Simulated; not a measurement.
# I2F8K2, a composed functional: a self-consistent calculation at fixed positions

Program: an electronic-structure code (development build), plane waves with its own PAW datasets. The cell is a known structure type with other elements put in, then strained and with its atoms displaced. It was generated, and needn't be a real material.

## Input

Lengths are in Å, energies in eV and positions fractional. Keys for the starting density, mixing and convergence are left out.

```yaml
crystal:
  lattice:
    - [-0.012385, 6.739925, 0.087288]
    - [6.543907, -0.012385, -0.024657]
    - [3.288064, 3.284818, -5.798266]
  atoms:
    - { symbol: I, position: [0.501201, 0.024655, 0.984579] }
    - { symbol: I, position: [0.023212, 0.49734, 0.996108] }
    - { symbol: F, position: [0.787533, 0.284281, 0.770261] }
    - { symbol: F, position: [0.292842, 0.494823, 0.744519] }
    - { symbol: F, position: [0.462165, 0.977079, 0.767567] }
    - { symbol: F, position: [0.977053, 0.770973, 0.773406] }
    - { symbol: F, position: [0.742449, 0.525223, 0.247639] }
    - { symbol: F, position: [0.244673, 0.733247, 0.208816] }
    - { symbol: F, position: [0.01062, 0.24955, 0.224722] }
    - { symbol: F, position: [0.545242, 0.00408, 0.233822] }
    - { symbol: K, position: [0.0125, 0.021528, 0.969725] }
    - { symbol: K, position: [0.514437, 0.487298, 0.012064] }
kpoints:
  mp_grid: { grid: [3, 3, 3], shift: [0.0, 0.5, 0.5] }
magnetization:
  spin_polarized: false
scf:
  occupations: { method: methfessel_paxton, width: 0.0152 }
  lower_state_search: "off"
hamiltonian:
  pseudopotentials: { kind: paw }
  xc:
    exchange: { pbe: { weight: 1.0, kappa: 1.176, mu: 0.224 } }
    correlation: { pbe: { weight: 1.0, beta: 0.0398 } }
total_charge: -1
basis:
  ecutwfc: 420
```

## Result

- Free energy: -24655.0382 eV per cell, -2054.5865 eV per atom (its zero depends on the PAW datasets)
- Energy extrapolated to zero smearing: -24655.0382 eV per cell
- Valence electrons: 109
- k-points at the start of the run: 14
- Spin: not polarised

Electrons near each atom are the smooth valence density's integral over a sphere (radii in Å: I 1.40, F 0.96, K 1.40). The spheres may overlap, only waves up to 11 Å⁻¹ are summed, and the values aren't ionic charges.

| Atom | Electrons |
|---|---|
| I 1 | 15.70 |
| I 2 | 16.13 |
| F 3 | 6.74 |
| F 4 | 6.74 |
| F 5 | 6.79 |
| F 6 | 6.76 |
| F 7 | 6.70 |
| F 8 | 6.73 |
| F 9 | 6.91 |
| F 10 | 6.76 |
| K 11 | 7.87 |
| K 12 | 7.86 |

Long-wave Fourier components of the smooth valence density, as its integral over the cell times exp(-iG·r), in electrons:

| h k l | d, Å | Re | Im |
|---|---|---|---|
| 1 0 0 | 5.902 | -0.14 | -0.93 |
| 0 0 1 | 5.828 | 48.7 | 2.78 |
| 1 0 1 | 5.768 | 3.22 | -1.56 |
| 0 1 1 | 5.724 | 1.37 | -0.17 |
| 0 1 0 | 5.688 | -1.54 | -2.16 |
| 1 -1 0 | 4.703 | -32.7 | 1.04 |
| 1 1 1 | 4.686 | -29.1 | 3.23 |
| 1 -1 -1 | 3.703 | -16.7 | -1.16 |
| 1 1 0 | 3.675 | -10.7 | -0.22 |
| 1 1 2 | 3.629 | -12.5 | 1.19 |
| 1 -1 1 | 3.618 | -12.1 | 0.34 |
| 1 0 -1 | 3.405 | -1.35 | -2.43 |
| 2 0 1 | 3.369 | 18.1 | -1.52 |
| 0 1 2 | 3.352 | 1.72 | 1.33 |

This state isn't known to be the ground state.
